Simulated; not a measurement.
# YNaSe2, PBE: a self-consistent calculation at fixed positions

Program: an electronic-structure code (development build), plane waves with its own PAW datasets. The cell is a known structure type with other elements put in, then strained and with its atoms displaced. It was generated, and needn't be a real material.

## Input

Lengths are in Å, energies in eV and positions fractional. Keys for the starting density, mixing and convergence are left out.

```yaml
crystal:
  lattice:
    - [4.031779, -0.006492, 0.047126]
    - [-2.021512, 3.613602, -0.019569]
    - [-1.938964, 1.214409, 6.801527]
  atoms:
    - { symbol: "Y", position: [0.559888, 0.554851, 0.465372] }
    - { symbol: Na, position: [0.03753, 0.998275, 0.005572] }
    - { symbol: Se, position: [0.193251, 0.714353, 0.744602] }
    - { symbol: Se, position: [0.782416, 0.26122, 0.253524] }
kpoints:
  mp_grid: { grid: [5, 5, 3], shift: [0.5, 0.5, 0.0] }
magnetization:
  spin_polarized: false
scf:
  occupations: { method: fermi_dirac }
  lower_state_search: "off"
hamiltonian:
  pseudopotentials: { kind: paw }
  xc: pbe
basis:
  ecutwfc: 420
```

## Result

- Free energy: -16279.6321 eV per cell, -4069.9080 eV per atom (its zero depends on the PAW datasets)
- Energy extrapolated to zero smearing: -16279.6321 eV per cell
- Valence electrons: 52
- k-points at the start of the run: 38
- Spin: not polarised

Electrons near each atom are the smooth valence density's integral over a sphere (radii in Å: Y 1.40, Na 1.40, Se 1.40). The spheres may overlap, only waves up to 11 Å⁻¹ are summed, and the values aren't ionic charges.

| Atom | Electrons |
|---|---|
| Y 1 | 8.86 |
| Na 2 | 8.30 |
| Se 3 | 15.06 |
| Se 4 | 15.21 |

Long-wave Fourier components of the smooth valence density, as the integral over the cell of the density times exp(-iG·r), in electrons:

| h k l | d, Å | Re | Im |
|---|---|---|---|
| 0 0 1 | 6.822 | -1.49 | -2.16 |
| 0 1 0 | 3.554 | -2.29 | 1.89 |
| 1 0 0 | 3.477 | 7.82 | 1.13 |
| 1 -1 -1 | 3.462 | -1.48 | 0.02 |
| 0 0 2 | 3.411 | -11.3 | 1.76 |
| 0 1 1 | 3.407 | -10.4 | -2.87 |
| 1 -1 0 | 3.352 | -10.7 | -1.89 |
| 1 0 -1 | 3.303 | -10.9 | -6.25 |
| 0 1 -1 | 2.947 | 32.4 | -0.91 |
| 1 0 1 | 2.926 | 31.7 | -0.87 |
| 1 -1 -2 | 2.877 | 32.1 | -3.64 |
| 0 1 2 | 2.711 | 5.90 | -0.38 |
| 1 -1 1 | 2.697 | 4.89 | -2.57 |
| 1 0 -2 | 2.639 | -1.25 | 1.96 |

This state isn't known to be the ground state.
